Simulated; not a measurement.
# Ba4Ge2Ga2N2, a composed functional: a self-consistent calculation at fixed positions

Program: an electronic-structure code (development build), plane waves with its own PAW datasets. The cell is disordered. It was generated, and needn't be a real material.

## Input

Lengths are in Å, energies in eV and positions fractional. Keys for the starting density, mixing and convergence are left out.

```yaml
crystal:
  lattice:
    - [6.171865, 0.056851, 0.217268]
    - [1.473003, 6.698181, 0.681552]
    - [0.299493, 0.651337, 6.912907]
  atoms:
    - { symbol: Ba, position: [0.22105, 0.072575, 0.762622] }
    - { symbol: Ba, position: [0.730973, 0.142902, 0.449982] }
    - { symbol: Ba, position: [0.978109, 0.530209, 0.100392] }
    - { symbol: Ba, position: [0.513039, 0.495794, 0.801594] }
    - { symbol: Ge, position: [0.04556, 0.725104, 0.627138] }
    - { symbol: Ge, position: [0.725907, 0.970553, 0.907292] }
    - { symbol: Ga, position: [0.585673, 0.750573, 0.376482] }
    - { symbol: Ga, position: [0.306167, 0.10145, 0.244364] }
    - { symbol: "N", position: [0.895941, 0.482812, 0.539736] }
    - { symbol: "N", position: [0.224191, 0.827709, 0.147652] }
kpoints:
  mp_grid: { grid: [3, 3, 3], shift: [0.5, 0.5, 0.5] }
magnetization:
  spin_polarized: false
scf:
  occupations: { method: cold, width: 0.1941 }
  lower_state_search: "off"
hamiltonian:
  pseudopotentials: { kind: paw }
  xc: { exchange: r2scan, correlation: pbesol }
basis:
  ecutwfc: 500
```

## Result

- Free energy: -40875.2542 eV per cell, -4087.5254 eV per atom (its zero depends on the PAW datasets)
- Energy extrapolated to zero smearing: -40875.2501 eV per cell
- Valence electrons: 104
- k-points at the start of the run: 14
- Spin: not polarised

Electrons near each atom are the smooth valence density's integral over a sphere (radii in Å: Ba 1.40, Ge 1.40, Ga 1.40, N 1.02). The spheres may overlap, only waves up to 11 Å⁻¹ are summed, and the values aren't ionic charges.

| Atom | Electrons |
|---|---|
| Ba 1 | 7.41 |
| Ba 2 | 7.46 |
| Ba 3 | 7.43 |
| Ba 4 | 7.40 |
| Ge 5 | 12.78 |
| Ge 6 | 12.79 |
| Ga 7 | 11.76 |
| Ga 8 | 11.89 |
| N 9 | 4.51 |
| N 10 | 4.44 |

Long-wave Fourier components of the smooth valence density, as its integral over the cell times exp(-iG·r), in electrons:

| h k l | d, Å | Re | Im |
|---|---|---|---|
| 0 0 1 | 6.807 | -6.08 | 1.48 |
| 0 1 0 | 6.596 | 14.4 | 15.6 |
| 1 0 0 | 6.012 | 1.06 | 3.81 |
| 0 1 1 | 5.251 | 3.50 | -10.6 |
| 1 1 0 | 5.013 | -13.8 | 1.60 |
| 1 0 1 | 4.588 | -9.12 | 7.08 |
| 1 0 -1 | 4.429 | 4.88 | -12.6 |
| 1 1 1 | 4.414 | -21.5 | 19.4 |
| 0 1 -1 | 4.350 | 10.3 | -1.97 |
| 1 -1 0 | 4.032 | -4.32 | -8.15 |
| 1 1 -1 | 3.742 | 18.1 | -6.82 |
| 1 -1 -1 | 3.615 | 3.25 | 2.98 |
| 0 0 2 | 3.404 | -6.29 | 4.51 |
| 1 -1 1 | 3.340 | 2.80 | 7.68 |

This state isn't known to be the ground state.
